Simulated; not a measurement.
# F10As2, PBE: a self-consistent calculation at fixed positions

Program: an electronic-structure code (development build), plane waves with its own PAW datasets. The cell matches entry 1540289 of the Crystallography Open Database, at 0.971 times its volume per atom.

## Input

Lengths are in Å, energies in eV and positions fractional. Keys for the starting density, mixing and convergence are left out.

```yaml
crystal:
  lattice:
    - [2.857086, 4.948616, 0.0]
    - [-2.857086, 4.948616, 0.0]
    - [0.0, 0.0, 6.35084]
  atoms:
    - { symbol: F, position: [0.3333, 0.3334, 0.9853] }
    - { symbol: F, position: [0.6666, 0.6667, 0.4853] }
    - { symbol: F, position: [0.3333, 0.3334, 0.5147] }
    - { symbol: F, position: [0.6667, 0.6667, 0.0147] }
    - { symbol: F, position: [0.1681, 0.1681, 0.25] }
    - { symbol: F, position: [0.8319, 0.3362, 0.75] }
    - { symbol: F, position: [0.6638, 0.1681, 0.25] }
    - { symbol: F, position: [0.8319, 0.8319, 0.75] }
    - { symbol: F, position: [0.1681, 0.6638, 0.25] }
    - { symbol: F, position: [0.3362, 0.8319, 0.75] }
    - { symbol: As, position: [0.3333, 0.3334, 0.25] }
    - { symbol: As, position: [0.6666, 0.6667, 0.75] }
kpoints:
  mp_grid: { grid: [4, 4, 3], shift: [0.0, 0.0, 0.5] }
magnetization:
  spin_polarized: false
scf:
  occupations: { method: fermi_dirac }
  lower_state_search: "off"
hamiltonian:
  pseudopotentials: { kind: paw }
  xc: pbe
basis:
  ecutwfc: 420
```

## Result

- Free energy: -17791.8650 eV per cell, -1482.6554 eV per atom (its zero depends on the PAW datasets)
- Energy extrapolated to zero smearing: -17791.8650 eV per cell
- Valence electrons: 100
- k-points at the start of the run: 26
- Spin: not polarised

Electrons near each atom are the smooth valence density's integral over a sphere (radii in Å: F 0.96, As 1.40). The spheres may overlap, only waves up to 11 Å⁻¹ are summed, and the values aren't ionic charges.

| Atom | Electrons |
|---|---|
| F 1 | 6.80 |
| F 2 | 6.80 |
| F 3 | 6.80 |
| F 4 | 6.80 |
| F 5 | 6.81 |
| F 6 | 6.81 |
| F 7 | 6.81 |
| F 8 | 6.81 |
| F 9 | 6.81 |
| F 10 | 6.81 |
| As 11 | 18.42 |
| As 12 | 18.42 |

Long-wave Fourier components of the smooth valence density, as its integral over the cell times exp(-iG·r), in electrons:

| h k l | d, Å | Re | Im |
|---|---|---|---|
| 1 0 0 | 4.949 | -19.0 | -0.01 |
| 0 1 0 | 4.949 | -19.0 | 0.01 |
| 1 1 0 | 4.949 | -19.0 | 0.00 |
| 0 1 1 | 3.904 | -28.0 | 0.01 |
| 0 1 -1 | 3.904 | 28.0 | -0.01 |
| 1 0 1 | 3.904 | -28.0 | 0.00 |
| 1 0 -1 | 3.904 | 28.0 | 0.01 |
| 1 1 1 | 3.904 | 28.0 | 0.00 |
| 1 1 -1 | 3.904 | -28.0 | 0.00 |
| 0 0 2 | 3.175 | -31.2 | 0.00 |
| 1 -1 0 | 2.857 | 29.5 | 0.02 |
| 2 1 0 | 2.857 | 29.5 | 0.01 |
| 1 2 0 | 2.857 | 29.5 | -0.02 |
| 0 1 2 | 2.672 | -5.69 | 0.00 |

This state isn't known to be the ground state.
